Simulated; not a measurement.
# Sr2Cu2O4, r2SCAN +U: a self-consistent calculation at fixed positions

Program: an electronic-structure code (development build), plane waves with its own PAW datasets. The cell is strained, with displaced atoms. It was generated, and needn't be a real material.

## Input

Lengths are in Å, energies in eV and positions fractional. Keys for the starting density, mixing and convergence are left out.

```yaml
crystal:
  lattice:
    - [3.563148, -0.012071, 0.012575]
    - [1.809215, -8.254087, 0.021991]
    - [-0.01383, 0.007543, -3.967917]
  atoms:
    - { symbol: Sr, position: [0.300296, 0.300924, 0.745337] }
    - { symbol: Sr, position: [0.656561, 0.643691, 0.278021] }
    - { symbol: Cu, position: [0.118772, 0.868859, 0.741315], spin: 0.32 }
    - { symbol: Cu, position: [0.938313, 0.130148, 0.207934], spin: 0.32 }
    - { symbol: O, position: [0.972088, 0.10047, 0.800829] }
    - { symbol: O, position: [0.037818, 0.873862, 0.223374] }
    - { symbol: O, position: [0.23799, 0.652769, 0.782653] }
    - { symbol: O, position: [0.809451, 0.359027, 0.249712] }
kpoints:
  mp_grid: { grid: [5, 3, 5], shift: [0.0, 0.0, 0.5] }
magnetization:
  spin_polarized: true
scf:
  occupations: { method: fermi_dirac }
  lower_state_search: "off"
hamiltonian:
  pseudopotentials: { kind: paw }
  xc: r2scan
  hubbard:
    projectors: all-electron-ortho-atomic
    sites: [{ species: Cu, l: d, u_eff: 3.28 }]
basis:
  ecutwfc: 500
```

## Result

- Free energy: -22648.5545 eV per cell, -2831.0693 eV per atom (its zero depends on the PAW datasets)
- Valence electrons: 82
- Spin: collinear
- Total spin moment of the cell: about 1.8 μB

Electrons near each atom are the smooth valence density's integral over a sphere (radii in Å: Sr 1.40, Cu 1.40, O 0.95). The spheres may overlap, only waves up to 11 Å⁻¹ are summed, and the values aren't ionic charges. The spin moments are the program's own, from other spheres that don't overlap.

| Atom | Electrons | Spin moment, μB |
|---|---|---|
| Sr 1 | 8.14 | 0.00 |
| Sr 2 | 8.16 | 0.00 |
| Cu 3 | 19.28 | 0.60 |
| Cu 4 | 19.66 | 0.50 |
| O 5 | 5.89 | 0.16 |
| O 6 | 5.65 | 0.28 |
| O 7 | 5.70 | 0.08 |
| O 8 | 5.68 | 0.09 |

Long-wave Fourier components of the smooth valence density, as the integral over the cell of the density times exp(-iG·r), in electrons:

| h k l | d, Å | Re | Im |
|---|---|---|---|
| 0 1 0 | 8.248 | 18.3 | -0.31 |
| 0 2 0 | 4.124 | -10.2 | -1.97 |
| 0 0 1 | 3.968 | 5.65 | 0.27 |
| 0 1 -1 | 3.581 | 18.3 | -6.36 |
| 0 1 1 | 3.570 | -10.1 | -1.06 |
| 1 1 0 | 3.487 | 38.0 | -7.97 |
| 1 0 0 | 3.478 | 32.5 | -5.83 |
| 1 2 0 | 2.999 | 15.8 | 4.29 |
| 1 -1 0 | 2.981 | 11.6 | -0.90 |
| 0 2 -1 | 2.865 | 17.9 | -3.24 |
| 0 2 1 | 2.854 | -17.5 | -7.24 |
| 0 3 0 | 2.749 | -10.8 | 2.02 |
| 1 1 -1 | 2.630 | 20.0 | -1.50 |
| 1 0 -1 | 2.623 | -22.2 | 3.18 |

This state isn't known to be the ground state.
